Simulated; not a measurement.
# YRbS2, PBE: a self-consistent calculation at fixed positions

Program: an electronic-structure code (development build), plane waves with its own PAW datasets. The cell is strained, with displaced atoms. It was generated, and needn't be a real material.

## Input

Lengths are in Å, energies in eV and positions fractional. Keys for the starting density, mixing and convergence are left out.

```yaml
crystal:
  lattice:
    - [3.980453, -0.003683, -0.01029]
    - [-1.993416, 3.418853, -0.002942]
    - [-2.010648, 1.123279, 7.496259]
  atoms:
    - { symbol: "Y", position: [0.548654, 0.503281, 0.528923] }
    - { symbol: Rb, position: [0.975506, 0.974381, 0.02272] }
    - { symbol: S, position: [0.198966, 0.76644, 0.689231] }
    - { symbol: S, position: [0.728089, 0.214902, 0.287081] }
kpoints:
  mp_grid: { grid: [5, 5, 3], shift: [0.0, 0.5, 0.5] }
magnetization:
  spin_polarized: false
scf:
  occupations: { method: fermi_dirac }
  lower_state_search: "off"
hamiltonian:
  pseudopotentials: { kind: paw }
  xc: pbe
basis:
  ecutwfc: 420
```

## Result

- Free energy: -8926.8156 eV per cell, -2231.7039 eV per atom (its zero depends on the PAW datasets)
- Energy extrapolated to zero smearing: -8926.8156 eV per cell
- Valence electrons: 32
- k-points at the start of the run: 38
- Spin: not polarised

Electrons near each atom are the smooth valence density's integral over a sphere (radii in Å: Y 1.40, Rb 1.40, S 1.32). The spheres may overlap, only waves up to 11 Å⁻¹ are summed, and the values aren't ionic charges.

| Atom | Electrons |
|---|---|
| Y 1 | 8.96 |
| Rb 2 | 7.52 |
| S 3 | 5.55 |
| S 4 | 5.36 |

Long-wave Fourier components of the smooth valence density, as the integral over the cell of the density times exp(-iG·r), in electrons:

| h k l | d, Å | Re | Im |
|---|---|---|---|
| 0 0 1 | 7.494 | -4.92 | 0.26 |
| 0 0 2 | 3.747 | 5.17 | -4.68 |
| 1 -1 -1 | 3.404 | -0.77 | 1.33 |
| 1 0 0 | 3.394 | -0.26 | 2.67 |
| 0 1 0 | 3.381 | -0.09 | 0.97 |
| 1 0 -1 | 3.293 | 4.16 | -0.34 |
| 1 -1 0 | 3.289 | 4.24 | -2.71 |
| 0 1 1 | 3.265 | 4.17 | -1.89 |
| 1 -1 -2 | 2.938 | 14.0 | 1.60 |
| 0 1 -1 | 2.926 | 13.5 | 1.91 |
| 1 0 1 | 2.923 | 13.0 | -0.83 |
| 1 0 -2 | 2.740 | 0.88 | 1.50 |
| 1 -1 1 | 2.731 | 1.77 | 2.19 |
| 0 1 2 | 2.714 | 1.20 | 1.73 |

This state isn't known to be the ground state.
